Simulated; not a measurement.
# Ni2F4, PBE: a self-consistent calculation at fixed positions

Program: an electronic-structure code (development build), plane waves with its own PAW datasets. The cell matches entry 2100985 of the Crystallography Open Database, at 0.999 times its volume per atom.

## Input

Lengths are in Å, energies in eV and positions fractional. Keys for the starting density, mixing and convergence are left out.

```yaml
crystal:
  lattice:
    - [4.64872, 0.0, 0.0]
    - [0.0, 4.64872, 0.0]
    - [0.0, 0.0, 3.08295]
  atoms:
    - { symbol: Ni, position: [0.0, 0.0, 0.0] }
    - { symbol: Ni, position: [0.5, 0.5, 0.5] }
    - { symbol: F, position: [0.30356, 0.30356, 0.0] }
    - { symbol: F, position: [0.19644, 0.80356, 0.5] }
    - { symbol: F, position: [0.69644, 0.69644, 0.0] }
    - { symbol: F, position: [0.80356, 0.19644, 0.5] }
kpoints:
  mp_grid: { grid: [4, 4, 6], shift: [0.5, 0.5, 0.0] }
magnetization:
  spin_polarized: false
scf:
  occupations: { method: gaussian, width: 0.0248 }
  lower_state_search: "off"
hamiltonian:
  pseudopotentials: { kind: paw }
  xc: pbe
basis:
  ecutwfc: 420
```

## Result

- Free energy: -14910.4991 eV per cell, -2485.0832 eV per atom (its zero depends on the PAW datasets)
- Energy extrapolated to zero smearing: -14910.4979 eV per cell
- Valence electrons: 64
- k-points at the start of the run: 12
- Spin: not polarised

Electrons near each atom are the smooth valence density's integral over a sphere (radii in Å: Ni 1.38, F 0.96). The spheres may overlap, only waves up to 11 Å⁻¹ are summed, and the values aren't ionic charges.

| Atom | Electrons |
|---|---|
| Ni 1 | 17.71 |
| Ni 2 | 17.71 |
| F 3 | 6.69 |
| F 4 | 6.69 |
| F 5 | 6.69 |
| F 6 | 6.69 |

Long-wave Fourier components of the smooth valence density, as its integral over the cell times exp(-iG·r), in electrons:

| h k l | d, Å | Re | Im |
|---|---|---|---|
| 1 1 0 | 3.287 | 30.4 | 0.00 |
| 1 -1 0 | 3.287 | 30.4 | 0.00 |
| 0 1 1 | 2.569 | 18.4 | 0.00 |
| 0 1 -1 | 2.569 | 18.4 | 0.00 |
| 1 0 1 | 2.569 | 18.4 | 0.00 |
| 1 0 -1 | 2.569 | 18.4 | 0.00 |
| 0 2 0 | 2.324 | 9.21 | 0.00 |
| 2 0 0 | 2.324 | 9.21 | 0.00 |
| 1 1 1 | 2.249 | -15.9 | 0.00 |
| 1 1 -1 | 2.249 | -15.9 | 0.00 |
| 1 -1 1 | 2.249 | 15.9 | 0.00 |
| 1 -1 -1 | 2.249 | 15.9 | 0.00 |
| 1 2 0 | 2.079 | 9.74 | 0.00 |
| 1 -2 0 | 2.079 | -9.74 | 0.00 |

This state isn't known to be the ground state.
